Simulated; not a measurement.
# Sc2Cl6, r2SCAN: a self-consistent calculation at fixed positions

Program: an electronic-structure code (development build), plane waves with its own PAW datasets. The cell is a known structure type with other elements put in, at an estimated volume. It was generated, and needn't be a real material.

## Input

Lengths are in Å, energies in eV and positions fractional. Keys for the starting density, mixing and convergence are left out.

```yaml
crystal:
  lattice:
    - [7.332918, 0.0, 0.0]
    - [-3.666459, 6.350496, 0.0]
    - [0.0, 0.0, 4.210963]
  atoms:
    - { symbol: Sc, position: [0.3333, 0.6667, 0.25] }
    - { symbol: Sc, position: [0.6666, 0.3333, 0.75] }
    - { symbol: Cl, position: [0.375, 0.292, 0.25] }
    - { symbol: Cl, position: [0.083, 0.375, 0.75] }
    - { symbol: Cl, position: [0.708, 0.083, 0.25] }
    - { symbol: Cl, position: [0.625, 0.708, 0.75] }
    - { symbol: Cl, position: [0.917, 0.625, 0.25] }
    - { symbol: Cl, position: [0.292, 0.917, 0.75] }
kpoints:
  mp_grid: { grid: [3, 3, 4], shift: [0.0, 0.0, 0.0] }
magnetization:
  spin_polarized: false
scf:
  occupations: { method: fermi_dirac }
  lower_state_search: "off"
hamiltonian:
  pseudopotentials: { kind: paw }
  xc: r2scan
basis:
  ecutwfc: 500
```

## Result

- Free energy: -10798.6424 eV per cell, -1349.8303 eV per atom (its zero depends on the PAW datasets)
- Energy extrapolated to zero smearing: -10798.6424 eV per cell
- Valence electrons: 64
- k-points at the start of the run: 15
- Spin: not polarised

Electrons near each atom are the smooth valence density's integral over a sphere (radii in Å: Sc 1.40, Cl 1.28). The spheres may overlap, only waves up to 11 Å⁻¹ are summed, and the values aren't ionic charges.

| Atom | Electrons |
|---|---|
| Sc 1 | 8.96 |
| Sc 2 | 8.96 |
| Cl 3 | 6.18 |
| Cl 4 | 6.17 |
| Cl 5 | 6.17 |
| Cl 6 | 6.18 |
| Cl 7 | 6.17 |
| Cl 8 | 6.18 |

Long-wave Fourier components of the smooth valence density, as the integral over the cell of the density times exp(-iG·r), in electrons:

| h k l | d, Å | Re | Im |
|---|---|---|---|
| 0 1 0 | 6.351 | -10.3 | 0.00 |
| 1 0 0 | 6.351 | -10.3 | 0.00 |
| 1 -1 0 | 6.351 | -10.3 | 0.00 |
| 1 1 0 | 3.667 | 3.46 | 0.00 |
| 1 -2 0 | 3.667 | 3.46 | 0.00 |
| 2 -1 0 | 3.667 | 3.46 | 0.01 |
| 0 1 1 | 3.510 | 5.36 | 0.00 |
| 0 1 -1 | 3.510 | -5.36 | 0.00 |
| 1 0 1 | 3.510 | -5.36 | 0.00 |
| 1 0 -1 | 3.510 | 5.36 | 0.00 |
| 1 -1 1 | 3.510 | 5.36 | 0.00 |
| 1 -1 -1 | 3.510 | -5.36 | 0.00 |
| 0 2 0 | 3.175 | -8.90 | 0.00 |
| 2 0 0 | 3.175 | -8.90 | 0.00 |

This state isn't known to be the ground state.
